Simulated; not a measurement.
# Ni2F4, PBE0: a self-consistent calculation at fixed positions

Program: an electronic-structure code (development build), plane waves with its own PAW datasets. The cell is strained, with displaced atoms. It was generated, and needn't be a real material.

## Input

Lengths are in Å, energies in eV and positions fractional. Keys for the starting density, mixing and convergence are left out.

```yaml
crystal:
  lattice:
    - [4.426299, 0.072328, 0.005479]
    - [0.072328, 4.623362, 0.060483]
    - [0.003634, 0.040111, 3.045485]
  atoms:
    - { symbol: Ni, position: [0.991008, 0.983248, 0.931695], spin: 2.0 }
    - { symbol: Ni, position: [0.545503, 0.541907, 0.47847], spin: 2.0 }
    - { symbol: F, position: [0.302018, 0.271563, 0.004101] }
    - { symbol: F, position: [0.195917, 0.81431, 0.429449] }
    - { symbol: F, position: [0.706194, 0.6733, 0.986908] }
    - { symbol: F, position: [0.795274, 0.234907, 0.457071] }
kpoints:
  mp_grid: { grid: [2, 2, 4], shift: [0, 0, 0] }
magnetization:
  spin_polarized: true
scf:
  occupations: { method: fermi_dirac, width: 0.0521 }
  lower_state_search: full
hamiltonian:
  pseudopotentials: { kind: paw }
  xc: pbe0
basis:
  ecutwfc: 420
```

## Result

The hybrid ran on the mesh above. Its free energy and density were then corrected to a 4×4×6 mesh, by adding the change that a PBE run showed between the two meshes.

- Free energy: -14910.3485 eV per cell, -2485.0581 eV per atom (its zero depends on the PAW datasets)
- Valence electrons: 64
- k-points at the start of the run: 12
- Spin: collinear
- Total spin moment of the cell: about 0.0 μB

Electrons near each atom are the smooth valence density's integral over a sphere (radii in Å: Ni 1.38, F 0.96). The spheres may overlap, only waves up to 11 Å⁻¹ are summed, and the values aren't ionic charges. The spin moments are the program's own, from other spheres that don't overlap.

| Atom | Electrons | Spin moment, μB |
|---|---|---|
| Ni 1 | 17.80 | -1.72 |
| Ni 2 | 18.52 | 1.66 |
| F 3 | 6.76 | 0.01 |
| F 4 | 6.83 | -0.04 |
| F 5 | 6.91 | 0.04 |
| F 6 | 6.84 | -0.01 |

Long-wave Fourier components of the smooth valence density, as its integral over the cell times exp(-iG·r), in electrons:

| h k l | d, Å | Re | Im |
|---|---|---|---|
| 0 1 0 | 4.620 | -0.26 | 4.37 |
| 1 0 0 | 4.425 | 0.73 | 5.30 |
| 1 1 0 | 3.248 | 27.4 | -7.79 |
| 1 -1 0 | 3.146 | 29.0 | -4.94 |
| 0 0 1 | 3.045 | -0.40 | 0.25 |
| 0 1 1 | 2.574 | 18.0 | 3.71 |
| 0 1 -1 | 2.512 | 17.7 | -7.45 |
| 1 0 1 | 2.510 | 16.0 | 2.43 |
| 1 0 -1 | 2.506 | 18.1 | -8.66 |
| 0 2 0 | 2.310 | 6.69 | -3.53 |
| 1 1 1 | 2.244 | -16.6 | 7.77 |
| 2 0 0 | 2.212 | 6.32 | -4.93 |
| 1 -1 -1 | 2.206 | 15.2 | -6.79 |
| 1 1 -1 | 2.200 | -13.1 | 7.37 |

This state isn't known to be the ground state.
